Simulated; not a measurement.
# MoK2Cl6, PBE +U: a self-consistent calculation at fixed positions

Program: an electronic-structure code (development build), plane waves with its own PAW datasets. The cell is a known structure type with other elements put in, at an estimated volume. It was generated, and needn't be a real material.

## Input

Lengths are in Å, energies in eV and positions fractional. Keys for the starting density, mixing and convergence are left out.

```yaml
crystal:
  lattice:
    - [0.0, 4.97538191, 4.97538191]
    - [4.97538191, 0.0, 4.97538191]
    - [4.97538191, 4.97538191, 0.0]
  atoms:
    - { symbol: Mo, position: [0.0, 0.0, 0.0], spin: 2.0 }
    - { symbol: K, position: [0.25, 0.25, 0.25] }
    - { symbol: K, position: [0.75, 0.75, 0.75] }
    - { symbol: Cl, position: [0.761248095, 0.238751905, 0.238751905] }
    - { symbol: Cl, position: [0.238751905, 0.761248095, 0.761248095] }
    - { symbol: Cl, position: [0.238751905, 0.761248095, 0.238751905] }
    - { symbol: Cl, position: [0.761248095, 0.238751905, 0.761248095] }
    - { symbol: Cl, position: [0.238751905, 0.238751905, 0.761248095] }
    - { symbol: Cl, position: [0.761248095, 0.761248095, 0.238751905] }
kpoints:
  mp_grid: { grid: [3, 3, 3], shift: [0.0, 0.0, 0.0] }
magnetization:
  spin_polarized: true
scf:
  occupations: { method: fermi_dirac, width: 0.071 }
hamiltonian:
  pseudopotentials: { kind: paw }
  xc: pbe
  hubbard:
    projectors: all-electron-ortho-atomic
    sites: [{ species: Mo, l: d, u_eff: 1.81 }]
basis:
  ecutwfc: 420
```

## Result

- Free energy: -14519.5972 eV per cell, -1613.2886 eV per atom (its zero depends on the PAW datasets)
- Energy extrapolated to zero smearing: -14519.5932 eV per cell
- Valence electrons: 74
- k-points at the start of the run: 14 (the crystal's symmetry wasn't imposed)
- Spin: collinear
- Total spin moment of the cell: about 2.0 μB

Electrons near each atom are the smooth valence density's integral over a sphere (radii in Å: Mo 1.40, K 1.40, Cl 1.28). The spheres may overlap, only waves up to 11 Å⁻¹ are summed, and the values aren't ionic charges. The spin moments are the program's own, from other spheres that don't overlap.

| Atom | Electrons | Spin moment, μB |
|---|---|---|
| Mo 1 | 12.59 | 1.35 |
| K 2 | 7.78 | 0.00 |
| K 3 | 7.78 | 0.00 |
| Cl 4 | 6.25 | 0.01 |
| Cl 5 | 6.25 | 0.01 |
| Cl 6 | 6.25 | 0.01 |
| Cl 7 | 6.25 | 0.01 |
| Cl 8 | 6.25 | 0.01 |
| Cl 9 | 6.25 | 0.01 |

Eigenvalues of the Hubbard occupation matrices (spin up; spin down):

- Mo 1 4d: 0.33 0.44 0.44 0.98 0.98; 0.19 0.19 0.23 0.39 0.39

Long-wave Fourier components of the smooth valence density, as its integral over the cell times exp(-iG·r), in electrons:

| h k l | d, Å | Re | Im |
|---|---|---|---|
| 0 0 1 | 5.745 | 13.9 | 0.00 |
| 0 1 0 | 5.745 | 13.9 | 0.00 |
| 1 0 0 | 5.745 | 13.9 | 0.00 |
| 1 1 1 | 5.745 | 13.9 | 0.00 |
| 0 1 1 | 4.975 | 8.09 | 0.00 |
| 1 0 1 | 4.975 | 8.09 | 0.00 |
| 1 1 0 | 4.975 | 8.09 | 0.00 |
| 1 2 1 | 3.518 | 11.8 | 0.00 |
| 2 1 1 | 3.518 | 11.6 | 0.00 |
| 0 1 -1 | 3.518 | 11.8 | 0.00 |
| 1 0 -1 | 3.518 | 11.6 | 0.00 |
| 1 1 2 | 3.518 | 11.6 | 0.00 |
| 1 -1 0 | 3.518 | 11.8 | 0.00 |
| 1 2 2 | 3.000 | 7.06 | 0.00 |

This state isn't known to be the ground state.
